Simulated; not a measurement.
# Na5GaO6, PBE: a self-consistent calculation at fixed positions

Program: an electronic-structure code (development build), plane waves with its own PAW datasets. The cell is a known structure type with other elements put in, then strained and with its atoms displaced. It was generated, and needn't be a real material.

## Input

Lengths are in Å, energies in eV and positions fractional. Keys for the starting density, mixing and convergence are left out.

```yaml
crystal:
  lattice:
    - [2.798473, 4.219136, 0.016082]
    - [2.82843, -4.23865, -0.016704]
    - [1.989512, -0.026553, -5.157405]
  atoms:
    - { symbol: Na, position: [0.655955, 0.358864, 0.973464] }
    - { symbol: Na, position: [0.362071, 0.680426, 0.98966] }
    - { symbol: Na, position: [0.802401, 0.156214, 0.5012] }
    - { symbol: Na, position: [0.197466, 0.835644, 0.512116] }
    - { symbol: Na, position: [0.548652, 0.527674, 0.461439] }
    - { symbol: Ga, position: [0.0222, 0.047724, 0.969553] }
    - { symbol: O, position: [0.671627, 0.943774, 0.201345] }
    - { symbol: O, position: [0.080264, 0.361574, 0.785542] }
    - { symbol: O, position: [0.289535, 0.039021, 0.820221] }
    - { symbol: O, position: [0.908006, 0.657275, 0.223328] }
    - { symbol: O, position: [0.729044, 0.796095, 0.776562] }
    - { symbol: O, position: [0.234895, 0.283465, 0.180504] }
kpoints:
  mp_grid: { grid: [4, 4, 4], shift: [0.0, 0.0, 0.5] }
magnetization:
  spin_polarized: false
scf:
  occupations: { method: fermi_dirac }
  lower_state_search: "off"
hamiltonian:
  pseudopotentials: { kind: paw }
  xc: pbe
basis:
  ecutwfc: 420
```

## Result

- Free energy: -14608.6636 eV per cell, -1217.3886 eV per atom (its zero depends on the PAW datasets)
- Energy extrapolated to zero smearing: -14608.4396 eV per cell
- Valence electrons: 94
- k-points at the start of the run: 32
- Spin: not polarised

Electrons near each atom are the smooth valence density's integral over a sphere (radii in Å: Na 1.40, Ga 1.40, O 0.95). The spheres may overlap, only waves up to 11 Å⁻¹ are summed, and the values aren't ionic charges.

| Atom | Electrons |
|---|---|
| Na 1 | 8.90 |
| Na 2 | 9.75 |
| Na 3 | 8.79 |
| Na 4 | 8.50 |
| Na 5 | 9.15 |
| Ga 6 | 16.02 |
| O 7 | 5.64 |
| O 8 | 5.80 |
| O 9 | 5.97 |
| O 10 | 5.57 |
| O 11 | 5.62 |
| O 12 | 5.60 |

Long-wave Fourier components of the smooth valence density, as its integral over the cell times exp(-iG·r), in electrons:

| h k l | d, Å | Re | Im |
|---|---|---|---|
| 0 0 1 | 5.157 | 12.7 | 2.87 |
| 0 1 0 | 4.468 | 6.93 | 0.24 |
| 1 0 0 | 4.453 | 4.11 | 1.15 |
| 1 -1 0 | 4.229 | 11.1 | 4.22 |
| 0 1 1 | 4.057 | 5.56 | 0.06 |
| 1 0 1 | 4.023 | 8.59 | -2.33 |
| 1 -1 -1 | 3.282 | 8.84 | 3.23 |
| 1 -1 1 | 3.258 | 7.79 | 1.49 |
| 1 0 -1 | 2.958 | -1.40 | -7.36 |
| 0 1 -1 | 2.953 | 0.44 | -8.49 |
| 1 1 1 | 2.778 | 5.59 | -1.02 |
| 1 1 0 | 2.625 | 17.1 | -8.08 |
| 0 1 2 | 2.612 | 2.10 | -2.73 |
| 1 0 2 | 2.596 | -5.02 | -2.41 |

This state isn't known to be the ground state.
